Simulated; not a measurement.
# Os4B8, a composed functional: a self-consistent calculation at fixed positions

Program: an electronic-structure code (development build), plane waves with its own PAW datasets. The cell is disordered. It was generated, and needn't be a real material.

## Input

Lengths are in Å, energies in eV and positions fractional. Keys for the starting density, mixing and convergence are left out.

```yaml
crystal:
  lattice:
    - [4.241597, -0.028419, -0.148292]
    - [0.92462, 5.744312, 0.20029]
    - [0.818486, -0.096407, 4.699886]
  atoms:
    - { symbol: Os, position: [0.244915, 0.389252, 0.38985] }
    - { symbol: Os, position: [0.17294, 0.077066, 0.920078] }
    - { symbol: Os, position: [0.264743, 0.828322, 0.430793] }
    - { symbol: Os, position: [0.160278, 0.634139, 0.93792] }
    - { symbol: B, position: [0.915772, 0.139805, 0.348814] }
    - { symbol: B, position: [0.824231, 0.899205, 0.743729] }
    - { symbol: B, position: [0.751251, 0.337899, 0.049347] }
    - { symbol: B, position: [0.728506, 0.464708, 0.395125] }
    - { symbol: B, position: [0.735943, 0.603746, 0.727992] }
    - { symbol: B, position: [0.543029, 0.087506, 0.555949] }
    - { symbol: B, position: [0.571424, 0.076344, 0.171897] }
    - { symbol: B, position: [0.522912, 0.35155, 0.751748] }
kpoints:
  mp_grid: { grid: [4, 3, 4], shift: [0.5, 0.5, 0.0] }
magnetization:
  spin_polarized: false
scf:
  occupations: { method: methfessel_paxton, width: 0.1064 }
  lower_state_search: "off"
hamiltonian:
  pseudopotentials: { kind: paw }
  xc:
    exchange: { pbe: { weight: 1.0, kappa: 1.201, mu: 0.2481 } }
    correlation: pbesol
basis:
  ecutwfc: 420
```

## Result

- Free energy: -47071.0164 eV per cell, -3922.5847 eV per atom (its zero depends on the PAW datasets)
- Energy extrapolated to zero smearing: -47071.0150 eV per cell
- Valence electrons: 88
- k-points at the start of the run: 24
- Spin: not polarised

Electrons near each atom are the smooth valence density's integral over a sphere (radii in Å: Os 1.40, B 1.15). The spheres may overlap, only waves up to 11 Å⁻¹ are summed, and the values aren't ionic charges.

| Atom | Electrons |
|---|---|
| Os 1 | 15.44 |
| Os 2 | 15.30 |
| Os 3 | 15.19 |
| Os 4 | 15.19 |
| B 5 | 3.37 |
| B 6 | 3.16 |
| B 7 | 3.22 |
| B 8 | 3.32 |
| B 9 | 3.08 |
| B 10 | 3.62 |
| B 11 | 3.17 |
| B 12 | 3.36 |

Long-wave Fourier components of the smooth valence density, as the integral over the cell of the density times exp(-iG·r), in electrons:

| h k l | d, Å | Re | Im |
|---|---|---|---|
| 0 1 0 | 5.754 | -0.30 | 1.26 |
| 0 0 1 | 4.726 | -0.80 | -0.92 |
| 1 0 0 | 4.159 | 7.53 | -33.3 |
| 0 1 1 | 3.690 | -1.22 | 3.26 |
| 1 1 0 | 3.633 | 6.29 | 2.67 |
| 0 1 -1 | 3.615 | 6.55 | -3.78 |
| 1 0 1 | 3.350 | 6.06 | 3.75 |
| 1 -1 0 | 3.158 | -5.54 | -3.03 |
| 1 1 1 | 3.079 | 2.04 | 0.00 |
| 1 0 -1 | 2.935 | 11.9 | -2.40 |
| 0 2 0 | 2.877 | 2.73 | -0.46 |
| 1 -1 1 | 2.741 | 6.77 | -1.54 |
| 1 1 -1 | 2.716 | -0.61 | -0.72 |
| 1 2 0 | 2.547 | 2.62 | -5.99 |

This state isn't known to be the ground state.
